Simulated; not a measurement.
# PtSe2, a composed functional: a self-consistent calculation at fixed positions

Program: an electronic-structure code (development build), plane waves with its own PAW datasets. The cell is a known structure type with other elements put in, then strained and with its atoms displaced. It was generated, and needn't be a real material.

## Input

Lengths are in Å, energies in eV and positions fractional. Keys for the starting density, mixing and convergence are left out.

```yaml
crystal:
  lattice:
    - [1.724073, 3.167182, -0.093898]
    - [-1.962129, 3.304623, -0.148516]
    - [0.077673, -0.199035, 5.257806]
  atoms:
    - { symbol: Pt, position: [0.984708, 0.011364, 0.03868] }
    - { symbol: Se, position: [0.395708, 0.244462, 0.210882] }
    - { symbol: Se, position: [0.692212, 0.68042, 0.710476] }
kpoints:
  mp_grid: { grid: [6, 6, 4], shift: [0.0, 0.0, 0.0] }
magnetization:
  spin_polarized: false
scf:
  occupations: { method: fermi_dirac }
  lower_state_search: "off"
hamiltonian:
  pseudopotentials: { kind: paw }
  xc: { exchange: b88, correlation: pbe }
basis:
  ecutwfc: 420
```

## Result

- Free energy: -23522.3203 eV per cell, -7840.7734 eV per atom (its zero depends on the PAW datasets)
- Energy extrapolated to zero smearing: -23522.2903 eV per cell
- Valence electrons: 50
- k-points at the start of the run: 76
- Spin: not polarised

Electrons near each atom are the smooth valence density's integral over a sphere (radii in Å: Pt 1.40, Se 1.40). The spheres may overlap, only waves up to 11 Å⁻¹ are summed, and the values aren't ionic charges.

| Atom | Electrons |
|---|---|
| Pt 1 | 17.53 |
| Se 2 | 15.86 |
| Se 3 | 14.86 |

Long-wave Fourier components of the smooth valence density, as its integral over the cell times exp(-iG·r), in electrons:

| h k l | d, Å | Re | Im |
|---|---|---|---|
| 0 0 1 | 5.245 | 14.5 | -3.56 |
| 0 1 0 | 3.299 | 7.22 | -1.92 |
| 1 1 0 | 3.223 | -3.52 | 0.91 |
| 1 0 0 | 3.099 | -1.56 | 4.65 |
| 0 1 -1 | 2.872 | 30.8 | 1.56 |
| 1 1 -1 | 2.841 | -5.02 | 7.14 |
| 0 1 1 | 2.719 | -8.31 | -12.3 |
| 1 0 -1 | 2.685 | 23.1 | -4.71 |
| 1 1 1 | 2.660 | 23.9 | 0.91 |
| 1 0 1 | 2.652 | -6.48 | -0.87 |
| 0 0 2 | 2.623 | -9.12 | -13.8 |
| 0 1 -2 | 2.116 | 9.57 | 2.07 |
| 1 1 -2 | 2.112 | 15.5 | -2.13 |
| 1 0 -2 | 2.016 | 12.1 | -2.82 |

This state isn't known to be the ground state.
